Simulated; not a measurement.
# H4Mg2, r2SCANh: a self-consistent calculation at fixed positions

Program: an electronic-structure code (development build), plane waves with its own PAW datasets. The cell is strained, with displaced atoms. It was generated, and needn't be a real material.

## Input

Lengths are in Å, energies in eV and positions fractional. Keys for the starting density, mixing and convergence are left out.

```yaml
crystal:
  lattice:
    - [4.429542, -0.044396, -0.010172]
    - [-0.044396, 4.448724, -0.009238]
    - [-0.006802, -0.006178, 2.959287]
  atoms:
    - { symbol: H, position: [0.315814, 0.324794, 0.993054] }
    - { symbol: H, position: [0.20103, 0.827361, 0.50519] }
    - { symbol: H, position: [0.693934, 0.685538, 0.027463] }
    - { symbol: H, position: [0.809363, 0.199261, 0.463674] }
    - { symbol: Mg, position: [0.988636, 0.002611, 0.006303] }
    - { symbol: Mg, position: [0.495863, 0.485996, 0.555251] }
kpoints:
  mp_grid: { grid: [3, 3, 4], shift: [0, 0, 0] }
magnetization:
  spin_polarized: false
scf:
  occupations: { method: fermi_dirac }
hamiltonian:
  pseudopotentials: { kind: paw }
  xc: r2scanh
basis:
  ecutwfc: 500
```

## Result

The hybrid ran on the mesh above. Its free energy and density were then corrected to a 4×4×6 mesh, by adding the change that an r2SCAN run showed between the two meshes.

- Free energy: -3917.7930 eV per cell, -652.9655 eV per atom (its zero depends on the PAW datasets)
- Valence electrons: 24
- k-points at the start of the run: 19
- Spin: not polarised

Electrons near each atom are the smooth valence density's integral over a sphere (radii in Å: H 0.66, Mg 1.40). The spheres may overlap, only waves up to 11 Å⁻¹ are summed, and the values aren't ionic charges.

| Atom | Electrons |
|---|---|
| H 1 | 0.74 |
| H 2 | 0.71 |
| H 3 | 0.72 |
| H 4 | 0.73 |
| Mg 5 | 9.10 |
| Mg 6 | 9.17 |

Long-wave Fourier components of the smooth valence density, as its integral over the cell times exp(-iG·r), in electrons:

| h k l | d, Å | Re | Im |
|---|---|---|---|
| 0 1 0 | 4.448 | -0.03 | -0.87 |
| 1 0 0 | 4.429 | -0.09 | 0.37 |
| 1 -1 0 | 3.170 | 14.9 | 0.12 |
| 1 1 0 | 3.107 | 14.8 | 1.11 |
| 0 0 1 | 2.959 | 0.44 | 1.86 |
| 0 1 -1 | 2.469 | 11.2 | 2.94 |
| 1 0 -1 | 2.466 | 11.1 | 3.12 |
| 0 1 1 | 2.459 | 11.5 | -1.99 |
| 1 0 1 | 2.455 | 11.9 | -1.85 |
| 0 2 0 | 2.224 | 10.6 | 1.08 |
| 2 0 0 | 2.214 | 10.4 | 1.32 |
| 1 -1 -1 | 2.164 | 2.17 | -0.91 |
| 1 -1 1 | 2.163 | 2.66 | 2.79 |
| 1 1 -1 | 2.150 | -1.28 | -1.86 |

This state isn't known to be the ground state.
